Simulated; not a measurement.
# U2Se2Sb2, r2SCAN +U: a self-consistent calculation at fixed positions

Program: an electronic-structure code (development build), plane waves with its own PAW datasets. The cell matches entry 9008343 of the Crystallography Open Database, at 1.028 times its volume per atom.

## Input

Lengths are in Å, energies in eV and positions fractional. Keys for the starting density, mixing and convergence are left out.

```yaml
crystal:
  lattice:
    - [4.21165953, 0.0, 0.0]
    - [0.0, 4.21165953, 0.0]
    - [0.0, 0.0, 8.76142258]
  atoms:
    - { symbol: U, position: [0.0, 0.0, 0.0], spin: 2.0 }
    - { symbol: U, position: [0.5, 0.5, 0.0], spin: 2.0 }
    - { symbol: Se, position: [0.5, 0.0, 0.6315] }
    - { symbol: Se, position: [0.0, 0.5, 0.3685] }
    - { symbol: Sb, position: [0.5, 0.0, 0.2885] }
    - { symbol: Sb, position: [0.0, 0.5, 0.7115] }
kpoints:
  mp_grid: { grid: [4, 4, 2], shift: [0.0, 0.0, 0.0] }
magnetization:
  spin_polarized: true
scf:
  occupations: { method: fermi_dirac }
hamiltonian:
  pseudopotentials: { kind: paw }
  xc: r2scan
  hubbard:
    projectors: all-electron-ortho-atomic
    sites: [{ species: U, l: f, u_eff: 2.71 }]
basis:
  ecutwfc: 500
```

## Result

- Free energy: -52148.9169 eV per cell, -8691.4861 eV per atom (its zero depends on the PAW datasets)
- Energy extrapolated to zero smearing: -52148.8357 eV per cell
- Valence electrons: 90
- k-points at the start of the run: 20 (the crystal's symmetry wasn't imposed)
- Spin: collinear
- Total spin moment of the cell: about 7.0 μB

Electrons near each atom are the smooth valence density's integral over a sphere (radii in Å: U 1.40, Se 1.40, Sb 1.40). The spheres may overlap, only waves up to 11 Å⁻¹ are summed, and the values aren't ionic charges. The spin moments are the program's own, from other spheres that don't overlap.

| Atom | Electrons | Spin moment, μB |
|---|---|---|
| U 1 | 11.24 | 2.90 |
| U 2 | 11.24 | 2.89 |
| Se 3 | 14.85 | 0.06 |
| Se 4 | 14.85 | 0.06 |
| Sb 5 | 13.05 | -0.03 |
| Sb 6 | 13.05 | -0.03 |

Long-wave Fourier components of the smooth valence density, as the integral over the cell of the density times exp(-iG·r), in electrons:

| h k l | d, Å | Re | Im |
|---|---|---|---|
| 0 0 1 | 8.761 | -2.50 | 0.00 |
| 0 0 2 | 4.381 | -4.50 | 0.00 |
| 0 1 1 | 3.796 | 0.00 | -2.15 |
| 0 1 -1 | 3.796 | 0.00 | 2.16 |
| 1 0 1 | 3.796 | 0.00 | 2.15 |
| 1 0 -1 | 3.796 | 0.00 | -2.16 |
| 0 1 2 | 3.036 | 0.01 | -13.6 |
| 0 1 -2 | 3.036 | 0.00 | 13.6 |
| 1 0 2 | 3.036 | 0.01 | 13.6 |
| 1 0 -2 | 3.036 | 0.00 | -13.6 |
| 1 1 0 | 2.978 | -28.5 | 0.00 |
| 1 -1 0 | 2.978 | -28.5 | 0.00 |
| 0 0 3 | 2.921 | 39.2 | 0.00 |
| 1 1 1 | 2.820 | 27.9 | 0.00 |

This state isn't known to be the ground state. An open f shell has many self-consistent states, and a run often ends in a higher one.
